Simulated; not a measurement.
# Rb4Re2As4, r2SCAN +U: a self-consistent calculation at fixed positions

Program: an electronic-structure code (development build), plane waves with its own PAW datasets. The cell is a known structure type with other elements put in, at an estimated volume. It was generated, and needn't be a real material.

## Input

Lengths are in Å, energies in eV and positions fractional. Keys for the starting density, mixing and convergence are left out.

```yaml
crystal:
  lattice:
    - [0.0, 0.0, 6.852979]
    - [6.897402, -3.679207, 3.42649]
    - [6.897402, 3.679207, -3.42649]
  atoms:
    - { symbol: Rb, position: [0.3417, 0.0125, 0.6959] }
    - { symbol: Rb, position: [0.6583, 0.9875, 0.3041] }
    - { symbol: Rb, position: [0.1583, 0.6959, 0.0125] }
    - { symbol: Rb, position: [0.8417, 0.3041, 0.9875] }
    - { symbol: Re, position: [0.25, 0.5, 0.5] }
    - { symbol: Re, position: [0.75, 0.5, 0.5] }
    - { symbol: As, position: [0.3189, 0.7838, 0.4216] }
    - { symbol: As, position: [0.6811, 0.2162, 0.5784] }
    - { symbol: As, position: [0.1811, 0.4216, 0.7838] }
    - { symbol: As, position: [0.8189, 0.5784, 0.2162] }
kpoints:
  mp_grid: { grid: [4, 3, 3], shift: [0.5, 0.5, 0.5] }
magnetization:
  spin_polarized: false
scf:
  occupations: { method: fermi_dirac }
  lower_state_search: "off"
hamiltonian:
  pseudopotentials: { kind: paw }
  xc: r2scan
  hubbard:
    projectors: all-electron-ortho-atomic
    sites: [{ species: Re, l: d, u_eff: 1.61 }]
basis:
  ecutwfc: 500
```

## Result

- Free energy: -54330.1763 eV per cell, -5433.0176 eV per atom (its zero depends on the PAW datasets)
- Energy extrapolated to zero smearing: -54330.0848 eV per cell
- Valence electrons: 126
- k-points at the start of the run: 12
- Spin: not polarised

Electrons near each atom are the smooth valence density's integral over a sphere (radii in Å: Rb 1.40, Re 1.40, As 1.40). The spheres may overlap, only waves up to 11 Å⁻¹ are summed, and the values aren't ionic charges.

| Atom | Electrons |
|---|---|
| Rb 1 | 7.47 |
| Rb 2 | 7.47 |
| Rb 3 | 7.47 |
| Rb 4 | 7.47 |
| Re 5 | 13.39 |
| Re 6 | 13.39 |
| As 7 | 14.06 |
| As 8 | 14.06 |
| As 9 | 14.06 |
| As 10 | 14.06 |

Eigenvalues of the Hubbard occupation matrices (for one spin):

- Re 5 5d: 0.49 0.51 0.64 0.67 0.71
- Re 6 5d: 0.49 0.51 0.64 0.67 0.71

Long-wave Fourier components of the smooth valence density, as its integral over the cell times exp(-iG·r), in electrons:

| h k l | d, Å | Re | Im |
|---|---|---|---|
| 0 1 1 | 6.897 | 34.2 | 0.00 |
| 0 0 1 | 6.492 | -34.8 | 0.00 |
| 0 1 0 | 6.492 | -34.8 | 0.00 |
| 1 1 1 | 4.056 | -23.3 | 0.00 |
| 1 -1 -1 | 4.056 | 23.3 | 0.00 |
| 1 0 -2 | 4.056 | -23.3 | 0.00 |
| 1 2 0 | 4.056 | 23.3 | 0.00 |
| 0 1 2 | 3.900 | -24.3 | 0.00 |
| 0 2 1 | 3.900 | -24.3 | 0.00 |
| 0 1 -1 | 3.679 | -18.5 | 0.00 |
| 0 2 2 | 3.449 | -35.6 | 0.00 |
| 2 1 -1 | 3.426 | 44.5 | 0.00 |
| 0 0 2 | 3.246 | 11.7 | 0.00 |
| 0 2 0 | 3.246 | 11.7 | 0.00 |

This state isn't known to be the ground state.
